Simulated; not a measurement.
# Bi2Li2F8, PBEsol: a self-consistent calculation at fixed positions

Program: an electronic-structure code (development build), plane waves with its own PAW datasets. The cell is strained, with displaced atoms. It was generated, and needn't be a real material.

## Input

Lengths are in Å, energies in eV and positions fractional. Keys for the starting density, mixing and convergence are left out.

```yaml
crystal:
  lattice:
    - [-0.041675, 5.475033, 0.025639]
    - [5.451638, -0.041675, -0.0242]
    - [2.730818, 2.689306, -5.809183]
  atoms:
    - { symbol: Bi, position: [0.993982, 0.983144, 0.0147] }
    - { symbol: Bi, position: [0.728985, 0.243731, 0.525361] }
    - { symbol: Li, position: [0.496391, 0.484018, 0.995975] }
    - { symbol: Li, position: [0.247259, 0.726197, 0.514013] }
    - { symbol: F, position: [0.258726, 0.374248, 0.670827] }
    - { symbol: F, position: [0.182676, 0.204434, 0.14573] }
    - { symbol: F, position: [0.02709, 0.999992, 0.657597] }
    - { symbol: F, position: [0.661011, 0.560651, 0.181138] }
    - { symbol: F, position: [0.441941, 0.821996, 0.8753] }
    - { symbol: F, position: [0.632806, 0.997671, 0.338357] }
    - { symbol: F, position: [0.687394, 0.321879, 0.861093] }
    - { symbol: F, position: [0.063782, 0.669737, 0.358812] }
kpoints:
  mp_grid: { grid: [4, 4, 3], shift: [0.5, 0.5, 0.5] }
magnetization:
  spin_polarized: false
scf:
  occupations: { method: fermi_dirac }
  lower_state_search: "off"
hamiltonian:
  pseudopotentials: { kind: paw }
  xc: pbesol
basis:
  ecutwfc: 420
```

## Result

- Free energy: -31300.9475 eV per cell, -2608.4123 eV per atom (its zero depends on the PAW datasets)
- Energy extrapolated to zero smearing: -31300.9475 eV per cell
- Valence electrons: 92
- k-points at the start of the run: 24
- Spin: not polarised

Electrons near each atom are the smooth valence density's integral over a sphere (radii in Å: Bi 1.40, Li 1.40, F 0.96). The spheres may overlap, only waves up to 11 Å⁻¹ are summed, and the values aren't ionic charges.

| Atom | Electrons |
|---|---|
| Bi 1 | 12.42 |
| Bi 2 | 12.33 |
| Li 3 | 4.73 |
| Li 4 | 3.47 |
| F 5 | 6.68 |
| F 6 | 6.68 |
| F 7 | 6.67 |
| F 8 | 6.65 |
| F 9 | 6.66 |
| F 10 | 6.66 |
| F 11 | 6.68 |
| F 12 | 6.66 |

Long-wave Fourier components of the smooth valence density, as the integral over the cell of the density times exp(-iG·r), in electrons:

| h k l | d, Å | Re | Im |
|---|---|---|---|
| 0 0 1 | 5.809 | 1.50 | 0.11 |
| 1 0 0 | 4.970 | 5.70 | 7.08 |
| 0 1 1 | 4.952 | 12.5 | 6.93 |
| 1 0 1 | 4.935 | 4.10 | -6.89 |
| 0 1 0 | 4.918 | 9.86 | -10.5 |
| 1 -1 0 | 3.892 | 4.36 | -0.81 |
| 1 1 1 | 3.834 | 3.78 | -4.33 |
| 1 -1 -1 | 3.253 | 23.7 | -0.87 |
| 1 -1 1 | 3.215 | 16.4 | -4.01 |
| 1 1 0 | 3.200 | 19.3 | 0.96 |
| 1 1 2 | 3.199 | 12.9 | 1.09 |
| 1 0 -1 | 3.176 | -6.11 | -0.75 |
| 0 1 2 | 3.170 | -6.54 | -1.80 |
| 1 0 2 | 3.148 | -3.96 | -6.38 |

This state isn't known to be the ground state.
